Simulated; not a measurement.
# Au2Y2Ge2, a composed functional: a self-consistent calculation at fixed positions

Program: an electronic-structure code (development build), plane waves with its own PAW datasets. The cell is a known structure type with other elements put in, at an estimated volume. It was generated, and needn't be a real material.

## Input

Lengths are in Å, energies in eV and positions fractional. Keys for the starting density, mixing and convergence are left out.

```yaml
crystal:
  lattice:
    - [4.370113, 0.0, 0.0]
    - [-2.185056, 3.784631, 0.0]
    - [0.0, 0.0, 7.84871]
  atoms:
    - { symbol: Au, position: [0.3333, 0.6667, 0.25] }
    - { symbol: Au, position: [0.6666, 0.3333, 0.75] }
    - { symbol: "Y", position: [0.0, 0.0, 0.0] }
    - { symbol: "Y", position: [0.0, 0.0, 0.5] }
    - { symbol: Ge, position: [0.3333, 0.6667, 0.75] }
    - { symbol: Ge, position: [0.6666, 0.3333, 0.25] }
kpoints:
  mp_grid: { grid: [5, 5, 3], shift: [0.0, 0.0, 0.0] }
magnetization:
  spin_polarized: false
scf:
  occupations: { method: gaussian, width: 0.1125 }
  lower_state_search: "off"
hamiltonian:
  pseudopotentials: { kind: paw }
  xc: { exchange: rpbe, correlation: pbe }
basis:
  ecutwfc: 420
```

## Result

- Free energy: -42644.0043 eV per cell, -7107.3341 eV per atom (its zero depends on the PAW datasets)
- Energy extrapolated to zero smearing: -42643.9977 eV per cell
- Valence electrons: 88
- k-points at the start of the run: 18
- Spin: not polarised

Electrons near each atom are the smooth valence density's integral over a sphere (radii in Å: Au 1.40, Y 1.40, Ge 1.40). The spheres may overlap, only waves up to 11 Å⁻¹ are summed, and the values aren't ionic charges.

| Atom | Electrons |
|---|---|
| Au 1 | 18.04 |
| Au 2 | 18.04 |
| Y 3 | 8.82 |
| Y 4 | 8.82 |
| Ge 5 | 13.18 |
| Ge 6 | 13.18 |

Long-wave Fourier components of the smooth valence density, as the integral over the cell of the density times exp(-iG·r), in electrons:

| h k l | d, Å | Re | Im |
|---|---|---|---|
| 0 0 2 | 3.924 | -36.8 | 0.00 |
| 0 1 0 | 3.785 | -11.7 | 0.00 |
| 1 0 0 | 3.785 | -11.7 | -0.01 |
| 1 -1 0 | 3.785 | -11.7 | -0.01 |
| 0 1 1 | 3.409 | 4.46 | 0.00 |
| 0 1 -1 | 3.409 | -4.46 | 0.00 |
| 1 0 1 | 3.409 | -4.45 | 0.00 |
| 1 0 -1 | 3.409 | 4.45 | 0.00 |
| 1 -1 1 | 3.409 | 4.45 | 0.00 |
| 1 -1 -1 | 3.409 | -4.45 | 0.00 |
| 0 1 2 | 2.724 | 29.0 | 0.00 |
| 0 1 -2 | 2.724 | 29.0 | 0.00 |
| 1 0 2 | 2.724 | 29.0 | 0.01 |
| 1 0 -2 | 2.724 | 29.0 | 0.01 |

This state isn't known to be the ground state.
